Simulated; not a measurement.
# Yb4Rh4Cd4, PBE: a self-consistent calculation at fixed positions

Program: an electronic-structure code (development build), plane waves with its own PAW datasets. The cell is a known structure type with other elements put in, then strained and with its atoms displaced. It was generated, and needn't be a real material.

## Input

Lengths are in Å, energies in eV and positions fractional. Keys for the starting density, mixing and convergence are left out.

```yaml
crystal:
  lattice:
    - [6.918548, -0.002209, 0.005707]
    - [-0.00132, 4.134869, -0.001238]
    - [0.006992, -0.002539, 8.490106]
  atoms:
    - { symbol: Yb, position: [0.037415, 0.269758, 0.835496] }
    - { symbol: Yb, position: [0.456992, 0.737053, 0.331448] }
    - { symbol: Yb, position: [0.519347, 0.251337, 0.678538] }
    - { symbol: Yb, position: [0.973673, 0.745299, 0.191371] }
    - { symbol: Rh, position: [0.732637, 0.222512, 0.36376] }
    - { symbol: Rh, position: [0.750631, 0.733651, 0.857344] }
    - { symbol: Rh, position: [0.2485, 0.239371, 0.12488] }
    - { symbol: Rh, position: [0.243219, 0.743616, 0.635401] }
    - { symbol: Cd, position: [0.117256, 0.244044, 0.418667] }
    - { symbol: Cd, position: [0.357658, 0.754201, 0.946047] }
    - { symbol: Cd, position: [0.642759, 0.231963, 0.056453] }
    - { symbol: Cd, position: [0.873616, 0.727923, 0.552427] }
kpoints:
  mp_grid: { grid: [3, 4, 2], shift: [0.0, 0.5, 0.0] }
magnetization:
  spin_polarized: false
scf:
  occupations: { method: gaussian, width: 0.1074 }
  lower_state_search: "off"
hamiltonian:
  pseudopotentials: { kind: paw }
  xc: pbe
basis:
  ecutwfc: 420
```

## Result

- Free energy: -113814.2345 eV per cell, -9484.5195 eV per atom (its zero depends on the PAW datasets)
- Energy extrapolated to zero smearing: -113814.1829 eV per cell
- Valence electrons: 244
- k-points at the start of the run: 12
- Spin: not polarised

Electrons near each atom are the smooth valence density's integral over a sphere (radii in Å: Yb 1.40, Rh 1.40, Cd 1.40). The spheres may overlap, only waves up to 11 Å⁻¹ are summed, and the values aren't ionic charges.

| Atom | Electrons |
|---|---|
| Yb 1 | 22.11 |
| Yb 2 | 22.10 |
| Yb 3 | 22.09 |
| Yb 4 | 22.12 |
| Rh 5 | 16.34 |
| Rh 6 | 16.27 |
| Rh 7 | 16.38 |
| Rh 8 | 16.30 |
| Cd 9 | 18.98 |
| Cd 10 | 18.97 |
| Cd 11 | 18.92 |
| Cd 12 | 18.95 |

Long-wave Fourier components of the smooth valence density, as its integral over the cell times exp(-iG·r), in electrons:

| h k l | d, Å | Re | Im |
|---|---|---|---|
| 0 0 1 | 8.490 | 0.28 | -3.28 |
| 1 0 0 | 6.918 | 2.76 | -3.99 |
| 1 0 1 | 5.368 | -5.92 | -5.82 |
| 1 0 -1 | 5.359 | -5.83 | 1.16 |
| 0 0 2 | 4.245 | -6.37 | 8.57 |
| 0 1 0 | 4.135 | -2.78 | 0.18 |
| 0 1 -1 | 3.718 | -3.55 | -0.45 |
| 0 1 1 | 3.717 | 6.82 | -11.1 |
| 1 0 2 | 3.621 | -8.54 | 5.08 |
| 1 0 -2 | 3.616 | 5.46 | -2.89 |
| 1 -1 0 | 3.550 | -6.03 | -1.45 |
| 1 1 0 | 3.548 | -1.39 | 2.41 |
| 2 0 0 | 3.459 | 12.1 | -1.08 |
| 1 -1 1 | 3.277 | -0.41 | 2.61 |

This state isn't known to be the ground state.
